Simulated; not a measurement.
# NiV2Se4, r2SCAN: a self-consistent calculation at fixed positions

Program: an electronic-structure code (development build), plane waves with its own PAW datasets. The cell is a crystal's, with a point defect. It was generated, and needn't be a real material.

## Input

Lengths are in Å, energies in eV and positions fractional. Keys for the starting density, mixing and convergence are left out.

```yaml
crystal:
  lattice:
    - [-0.02403, 3.533616, 0.005205]
    - [3.011794, -1.788279, -0.021028]
    - [0.364604, -0.0196, -11.511984]
  atoms:
    - { symbol: Ni, position: [0.99348, 0.033946, 0.994106] }
    - { symbol: V, position: [0.954884, 0.93044, 0.732119] }
    - { symbol: Se, position: [0.049196, 0.126754, 0.260135] }
    - { symbol: Se, position: [0.307051, 0.673556, 0.632822] }
    - { symbol: Se, position: [0.655271, 0.329337, 0.372376] }
    - { symbol: V, position: [0.316347, 0.665956, 0.112284] }
    - { symbol: Se, position: [0.696617, 0.371371, 0.887236] }
kpoints:
  mp_grid: { grid: [6, 6, 2], shift: [0.0, 0.5, 0.0] }
magnetization:
  spin_polarized: false
scf:
  occupations: { method: fermi_dirac, width: 0.0244 }
  lower_state_search: "off"
hamiltonian:
  pseudopotentials: { kind: paw }
  xc: r2scan
basis:
  ecutwfc: 500
```

## Result

- Free energy: -33590.0391 eV per cell, -4798.5770 eV per atom (its zero depends on the PAW datasets)
- Energy extrapolated to zero smearing: -33590.0326 eV per cell
- Valence electrons: 108
- k-points at the start of the run: 36
- Spin: not polarised

Electrons near each atom are the smooth valence density's integral over a sphere (radii in Å: Ni 1.38, V 1.40, Se 1.40). The spheres may overlap, only waves up to 11 Å⁻¹ are summed, and the values aren't ionic charges.

| Atom | Electrons |
|---|---|
| Ni 1 | 18.09 |
| V 2 | 12.53 |
| Se 3 | 15.51 |
| Se 4 | 15.37 |
| Se 5 | 15.25 |
| V 6 | 12.21 |
| Se 7 | 15.37 |

Long-wave Fourier components of the smooth valence density, as its integral over the cell times exp(-iG·r), in electrons:

| h k l | d, Å | Re | Im |
|---|---|---|---|
| 0 0 1 | 11.509 | 15.3 | -0.05 |
| 0 0 2 | 5.755 | -6.34 | 3.36 |
| 0 0 3 | 3.837 | 28.1 | 5.98 |
| 1 -1 0 | 3.063 | 8.99 | 2.77 |
| 1 0 0 | 3.026 | 15.2 | 1.06 |
| 0 1 0 | 2.998 | 6.50 | -7.61 |
| 1 -1 -1 | 2.976 | 8.64 | 5.16 |
| 1 -1 1 | 2.944 | 16.5 | -0.47 |
| 1 0 1 | 2.938 | 10.4 | 2.55 |
| 0 1 1 | 2.928 | -5.27 | -4.96 |
| 1 0 -1 | 2.914 | 16.6 | 3.56 |
| 0 0 4 | 2.877 | -7.93 | 4.96 |
| 0 1 -1 | 2.874 | 24.9 | -1.44 |
| 1 -1 -2 | 2.728 | -35.1 | -3.41 |

This state isn't known to be the ground state.
